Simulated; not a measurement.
# Cr2Sb2, r2SCAN: a self-consistent calculation at fixed positions

Program: an electronic-structure code (development build), plane waves with its own PAW datasets. The cell is a known structure type with other elements put in, at an estimated volume. It was generated, and needn't be a real material.

## Input

Lengths are in Å, energies in eV and positions fractional. Keys for the starting density, mixing and convergence are left out.

```yaml
crystal:
  lattice:
    - [5.55891403, 2.77945702, 2.77945702]
    - [2.77945702, 5.55891403, 2.77945702]
    - [2.77945702, 2.77945702, 5.55891403]
  atoms:
    - { symbol: Cr, position: [0.0, 0.0, 0.0], spin: 3.0 }
    - { symbol: Cr, position: [0.5, 0.5, 0.5], spin: 3.0 }
    - { symbol: Sb, position: [0.25, 0.25, 0.25] }
    - { symbol: Sb, position: [0.75, 0.75, 0.75] }
kpoints:
  mp_grid: { grid: [5, 5, 5], shift: [0.5, 0.5, 0.5] }
magnetization:
  spin_polarized: true
scf:
  occupations: { method: gaussian, width: 0.0322 }
hamiltonian:
  pseudopotentials: { kind: paw }
  xc: r2scan
basis:
  ecutwfc: 500
```

## Result

- Free energy: -19763.5021 eV per cell, -4940.8755 eV per atom (its zero depends on the PAW datasets)
- Energy extrapolated to zero smearing: -19763.5015 eV per cell
- Valence electrons: 58
- k-points at the start of the run: 19
- Spin: collinear
- Total spin moment of the cell: about 6.2 μB

Electrons near each atom are the smooth valence density's integral over a sphere (radii in Å: Cr 1.40, Sb 1.40). The spheres may overlap, only waves up to 11 Å⁻¹ are summed, and the values aren't ionic charges. The spin moments are the program's own, from other spheres that don't overlap.

| Atom | Electrons | Spin moment, μB |
|---|---|---|
| Cr 1 | 13.09 | 3.30 |
| Cr 2 | 13.09 | 3.30 |
| Sb 3 | 13.28 | -0.25 |
| Sb 4 | 13.28 | -0.25 |

Long-wave Fourier components of the smooth valence density, as the integral over the cell of the density times exp(-iG·r), in electrons:

| h k l | d, Å | Re | Im |
|---|---|---|---|
| 2 2 2 | 3.209 | 0.76 | 0.00 |
| 0 1 1 | 3.209 | 0.75 | 0.00 |
| 1 0 1 | 3.209 | 0.75 | 0.00 |
| 1 1 0 | 3.209 | 0.75 | 0.00 |
| 1 1 2 | 2.780 | 34.4 | 0.00 |
| 1 2 1 | 2.780 | 34.4 | 0.00 |
| 2 1 1 | 2.780 | 34.4 | 0.00 |
| 2 3 3 | 1.965 | 24.5 | 0.00 |
| 3 2 3 | 1.965 | 24.5 | 0.00 |
| 3 3 2 | 1.965 | 24.5 | 0.00 |
| 1 0 -1 | 1.965 | 24.5 | 0.00 |
| 1 -1 0 | 1.965 | 24.5 | 0.00 |
| 0 1 -1 | 1.965 | 24.5 | 0.00 |
| 3 3 4 | 1.676 | 1.58 | 0.00 |

This state isn't known to be the ground state.
